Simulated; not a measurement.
# Sr3As3Na3, PBE: a self-consistent calculation at fixed positions

Program: an electronic-structure code (development build), plane waves with its own PAW datasets. The cell is strained, with displaced atoms. It was generated, and needn't be a real material.

## Input

Lengths are in Å, energies in eV and positions fractional. Keys for the starting density, mixing and convergence are left out.

```yaml
crystal:
  lattice:
    - [3.938472, 6.87957, -0.072627]
    - [-3.944236, 6.882899, -0.160982]
    - [0.051745, -0.078988, 4.74376]
  atoms:
    - { symbol: Sr, position: [0.567114, 0.395021, 0.517711] }
    - { symbol: Sr, position: [0.414941, 0.002078, 0.490785] }
    - { symbol: Sr, position: [0.997134, 0.563862, 0.475716] }
    - { symbol: As, position: [0.020615, 0.973245, 0.525953] }
    - { symbol: As, position: [0.343, 0.34627, 0.002685] }
    - { symbol: As, position: [0.637822, 0.712958, 0.99684] }
    - { symbol: Na, position: [0.21218, 0.786226, 0.98503] }
    - { symbol: Na, position: [0.736583, 0.014613, 0.018813] }
    - { symbol: Na, position: [0.998058, 0.239627, 0.02287] }
kpoints:
  mp_grid: { grid: [3, 3, 4], shift: [0.0, 0.5, 0.5] }
magnetization:
  spin_polarized: false
scf:
  occupations: { method: fermi_dirac }
  lower_state_search: "off"
hamiltonian:
  pseudopotentials: { kind: paw }
  xc: pbe
basis:
  ecutwfc: 420
```

## Result

- Free energy: -29667.4924 eV per cell, -3296.3880 eV per atom (its zero depends on the PAW datasets)
- Energy extrapolated to zero smearing: -29667.4922 eV per cell
- Valence electrons: 102
- k-points at the start of the run: 18
- Spin: not polarised

Electrons near each atom are the smooth valence density's integral over a sphere (radii in Å: Sr 1.40, As 1.40, Na 1.40). The spheres may overlap, only waves up to 11 Å⁻¹ are summed, and the values aren't ionic charges.

| Atom | Electrons |
|---|---|
| Sr 1 | 8.01 |
| Sr 2 | 8.03 |
| Sr 3 | 7.98 |
| As 4 | 13.99 |
| As 5 | 14.04 |
| As 6 | 13.98 |
| Na 7 | 8.39 |
| Na 8 | 8.36 |
| Na 9 | 8.30 |

Long-wave Fourier components of the smooth valence density, as the integral over the cell of the density times exp(-iG·r), in electrons:

| h k l | d, Å | Re | Im |
|---|---|---|---|
| 1 1 0 | 6.878 | 2.69 | 3.25 |
| 0 1 0 | 6.839 | 7.43 | 1.62 |
| 1 0 0 | 6.838 | 0.23 | -3.17 |
| 0 0 1 | 4.741 | 15.5 | 0.15 |
| 1 1 -1 | 3.966 | -10.5 | -3.77 |
| 1 2 0 | 3.964 | 24.5 | -3.42 |
| 0 1 -1 | 3.963 | -5.80 | -0.70 |
| 2 1 0 | 3.963 | 22.0 | -9.05 |
| 1 -1 0 | 3.941 | 18.6 | 2.46 |
| 1 0 1 | 3.901 | -11.7 | 1.24 |
| 1 0 -1 | 3.892 | -13.7 | 1.55 |
| 1 1 1 | 3.844 | -10.0 | 4.70 |
| 0 1 1 | 3.833 | -9.09 | 1.57 |
| 2 2 0 | 3.439 | 4.13 | 6.25 |

This state isn't known to be the ground state.
